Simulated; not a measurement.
# Er2Si2La2, a composed functional: a self-consistent calculation at fixed positions

Program: an electronic-structure code (development build), plane waves with its own PAW datasets. The cell is a known structure type with other elements put in, at an estimated volume. It was generated, and needn't be a real material.

## Input

Lengths are in Å, energies in eV and positions fractional. Keys for the starting density, mixing and convergence are left out.

```yaml
crystal:
  lattice:
    - [2.2850971, 3.95790189, 0.0]
    - [-2.2850971, 3.95790189, 0.0]
    - [0.0, 0.0, 8.17475944]
  atoms:
    - { symbol: Er, position: [0.3333, 0.3334, 0.25], spin: 3.0 }
    - { symbol: Er, position: [0.6666, 0.6667, 0.75], spin: 3.0 }
    - { symbol: Si, position: [0.3333, 0.3334, 0.75] }
    - { symbol: Si, position: [0.6666, 0.6667, 0.25] }
    - { symbol: La, position: [0.0, 0.0, 0.0] }
    - { symbol: La, position: [0.0, 0.0, 0.5] }
kpoints:
  mp_grid: { grid: [3, 3, 1], shift: [0, 0, 0] }
magnetization:
  spin_polarized: true
scf:
  occupations: { method: fermi_dirac }
hamiltonian:
  pseudopotentials: { kind: paw }
  xc:
    exchange: pbe
    correlation: pbe
    exx: { coeff: 0.112, omega: 0.301 }
basis:
  ecutwfc: 420
```

## Result

The hybrid ran on the mesh above. Its free energy and density were then corrected to a 5×5×3 mesh, by adding the change that a PBE run showed between the two meshes.

- Free energy: -37951.3874 eV per cell, -6325.2312 eV per atom (its zero depends on the PAW datasets)
- Valence electrons: 74
- Spin: collinear
- Total spin moment of the cell: about 7.1 μB

Electrons near each atom are the smooth valence density's integral over a sphere (radii in Å: Er 1.40, Si 1.40, La 1.40). The spheres may overlap, only waves up to 11 Å⁻¹ are summed, and the values aren't ionic charges. The spin moments are the program's own, from other spheres that don't overlap.

| Atom | Electrons | Spin moment, μB |
|---|---|---|
| Er 1 | 20.15 | 3.00 |
| Er 2 | 20.15 | 3.00 |
| Si 3 | 3.50 | 0.01 |
| Si 4 | 3.50 | 0.01 |
| La 5 | 8.27 | 0.13 |
| La 6 | 8.27 | 0.13 |

Long-wave Fourier components of the smooth valence density, as its integral over the cell times exp(-iG·r), in electrons:

| h k l | d, Å | Re | Im |
|---|---|---|---|
| 0 0 2 | 4.087 | -26.3 | 0.00 |
| 0 1 0 | 3.958 | -7.03 | 0.01 |
| 1 0 0 | 3.958 | -7.03 | -0.01 |
| 1 1 0 | 3.958 | -7.02 | 0.00 |
| 0 1 1 | 3.562 | -24.6 | 0.01 |
| 0 1 -1 | 3.562 | 24.6 | -0.01 |
| 1 0 1 | 3.562 | -24.6 | -0.01 |
| 1 0 -1 | 3.562 | 24.6 | 0.01 |
| 1 1 1 | 3.562 | 24.6 | 0.00 |
| 1 1 -1 | 3.562 | -24.6 | 0.00 |
| 0 1 2 | 2.843 | 21.9 | 0.00 |
| 0 1 -2 | 2.843 | 21.9 | 0.00 |
| 1 0 2 | 2.843 | 21.9 | 0.00 |
| 1 0 -2 | 2.843 | 21.9 | 0.00 |

This state isn't known to be the ground state. An open f shell has many self-consistent states, and a run often ends in a higher one.
